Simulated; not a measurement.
# Fe4As4Se4, PBE: a self-consistent calculation at fixed positions

Program: an electronic-structure code (development build), plane waves with its own PAW datasets. The cell is a known structure type with other elements put in, then strained and with its atoms displaced. It was generated, and needn't be a real material.

## Input

Lengths are in Å, energies in eV and positions fractional. Keys for the starting density, mixing and convergence are left out.

```yaml
crystal:
  lattice:
    - [6.007008, -0.025956, 0.130118]
    - [-0.025568, 5.776319, 0.029643]
    - [2.383428, 0.018098, 5.540334]
  atoms:
    - { symbol: Fe, position: [0.712906, 0.018011, 0.297521] }
    - { symbol: Fe, position: [0.304302, 0.51314, 0.187202] }
    - { symbol: Fe, position: [0.300684, 0.987852, 0.709516] }
    - { symbol: Fe, position: [0.714975, 0.475287, 0.798403] }
    - { symbol: As, position: [0.153873, 0.124794, 0.137692] }
    - { symbol: As, position: [0.849765, 0.632514, 0.369761] }
    - { symbol: As, position: [0.850775, 0.870902, 0.86907] }
    - { symbol: As, position: [0.148318, 0.360481, 0.630224] }
    - { symbol: Se, position: [0.641119, 0.152218, 0.687225] }
    - { symbol: Se, position: [0.356589, 0.65464, 0.835813] }
    - { symbol: Se, position: [0.356096, 0.84714, 0.341791] }
    - { symbol: Se, position: [0.627923, 0.365548, 0.18038] }
kpoints:
  mp_grid: { grid: [4, 3, 4], shift: [0.5, 0.5, 0.0] }
magnetization:
  spin_polarized: false
scf:
  occupations: { method: fermi_dirac }
  lower_state_search: "off"
hamiltonian:
  pseudopotentials: { kind: paw }
  xc: pbe
basis:
  ecutwfc: 420
```

## Result

- Free energy: -59224.8568 eV per cell, -4935.4047 eV per atom (its zero depends on the PAW datasets)
- Energy extrapolated to zero smearing: -59224.8365 eV per cell
- Valence electrons: 188
- k-points at the start of the run: 24
- Spin: not polarised

Electrons near each atom are the smooth valence density's integral over a sphere (radii in Å: Fe 1.40, As 1.40, Se 1.40). The spheres may overlap, only waves up to 11 Å⁻¹ are summed, and the values aren't ionic charges.

| Atom | Electrons |
|---|---|
| Fe 1 | 16.29 |
| Fe 2 | 16.66 |
| Fe 3 | 16.57 |
| Fe 4 | 16.58 |
| As 5 | 14.04 |
| As 6 | 14.00 |
| As 7 | 14.01 |
| As 8 | 13.99 |
| Se 9 | 15.55 |
| Se 10 | 15.49 |
| Se 11 | 15.40 |
| Se 12 | 15.54 |

Long-wave Fourier components of the smooth valence density, as its integral over the cell times exp(-iG·r), in electrons:

| h k l | d, Å | Re | Im |
|---|---|---|---|
| 0 1 0 | 5.776 | 0.09 | -0.59 |
| 0 0 1 | 5.487 | 1.62 | 0.77 |
| 1 0 0 | 5.466 | -21.0 | -0.33 |
| 1 0 1 | 5.063 | -2.09 | -0.29 |
| 0 1 1 | 3.999 | -6.99 | 2.20 |
| 1 -1 0 | 3.995 | -6.87 | -1.61 |
| 0 1 -1 | 3.958 | -10.2 | -1.59 |
| 1 1 0 | 3.946 | 10.1 | -0.89 |
| 1 -1 1 | 3.811 | 32.9 | -5.33 |
| 1 1 1 | 3.804 | 34.7 | 0.36 |
| 1 0 -1 | 3.256 | -0.94 | -1.60 |
| 1 0 2 | 3.002 | -7.23 | -3.67 |
| 2 0 1 | 2.992 | -1.25 | -1.04 |
| 0 2 0 | 2.888 | 28.4 | 1.32 |

This state isn't known to be the ground state.
